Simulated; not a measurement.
# Mn2NiAu, LDA: a self-consistent calculation at fixed positions

Program: an electronic-structure code (development build), plane waves with its own PAW datasets. The cell is a known structure type with other elements put in, at an estimated volume, with no exact symmetry. It was generated, and needn't be a real material.

## Input

Lengths are in Å, energies in eV and positions fractional. Keys for the starting density, mixing and convergence are left out.

```yaml
crystal:
  lattice:
    - [3.78946727, -0.00426828, 0.0040518]
    - [-0.01859219, 3.76073055, -0.15315996]
    - [0.04059764, 0.14168507, 3.66786963]
  atoms:
    - { symbol: Mn, position: [0.992404173, 0.01839578, 0.987406193], spin: 3.08, spin_axis: [0.0, 0.0, 1.0] }
    - { symbol: Mn, position: [0.984519646, 0.499776628, 0.507180946], spin: 3.08, spin_axis: [1.0, 0.0, 0.0] }
    - { symbol: Ni, position: [0.499284577, 0.005323364, 0.505189841], spin: 1.37, spin_axis: [0.0, 0.0, -1.0] }
    - { symbol: Au, position: [0.504681438, 0.512197297, 0.008496183] }
kpoints:
  mp_grid: { grid: [5, 5, 5], shift: [0.0, 0.5, 0.0] }
magnetization:
  noncollinear: true
  spin_orbit: false
scf:
  occupations: { method: fermi_dirac }
hamiltonian:
  pseudopotentials: { kind: paw }
  xc: lda
basis:
  ecutwfc: 420
```

## Result

The moments were held by a constraint that the input above leaves out: spin_locking {"lock_directions": true}.

- Free energy: -26320.1492 eV per cell, -6580.0373 eV per atom (its zero depends on the PAW datasets)
- Energy extrapolated to zero smearing: -26320.0817 eV per cell
- Valence electrons: 67
- k-points at the start of the run: 63
- Spin: spinor wavefunctions
- Total spin moment of the cell: about (3.1, 0.0, 3.1) μB

Electrons near each atom are the smooth valence density's integral over a sphere (radii in Å: Mn 1.40, Ni 1.38, Au 1.40). The spheres may overlap, only waves up to 11 Å⁻¹ are summed, and the values aren't ionic charges. The spin moments are the program's own, under a smooth weight round each atom that overlaps its neighbours', so an atom can show some of a neighbour's spin and they needn't add up to the total.

| Atom | Electrons | Spin moment (x, y, z), μB |
|---|---|---|
| Mn 1 | 14.61 | 0.03, 0.00, 2.82 |
| Mn 2 | 14.65 | 2.81, 0.00, 0.03 |
| Ni 3 | 17.87 | 0.03, 0.00, 0.03 |
| Au 4 | 18.20 | 0.10, 0.00, 0.08 |

Long-wave Fourier components of the smooth valence density, as its integral over the cell times exp(-iG·r), in electrons:

| h k l | d, Å | Re | Im |
|---|---|---|---|
| 1 0 0 | 3.789 | -5.39 | 2.05 |
| 0 1 0 | 3.764 | 1.12 | -0.82 |
| 0 0 1 | 3.671 | -1.29 | 1.21 |
| 1 -1 0 | 2.679 | -2.47 | 0.66 |
| 1 1 0 | 2.662 | -2.44 | -2.34 |
| 1 0 1 | 2.652 | 2.38 | 1.22 |
| 0 1 -1 | 2.631 | -4.14 | -1.15 |
| 0 1 1 | 2.625 | -3.84 | 1.41 |
| 1 0 -1 | 2.621 | 2.55 | -1.43 |
| 1 -1 1 | 2.174 | 35.1 | 2.37 |
| 1 1 1 | 2.162 | 35.0 | -1.42 |
| 1 -1 -1 | 2.153 | 34.8 | 3.37 |
| 1 1 -1 | 2.148 | 34.7 | -0.40 |
| 2 0 0 | 1.895 | 30.3 | 1.75 |
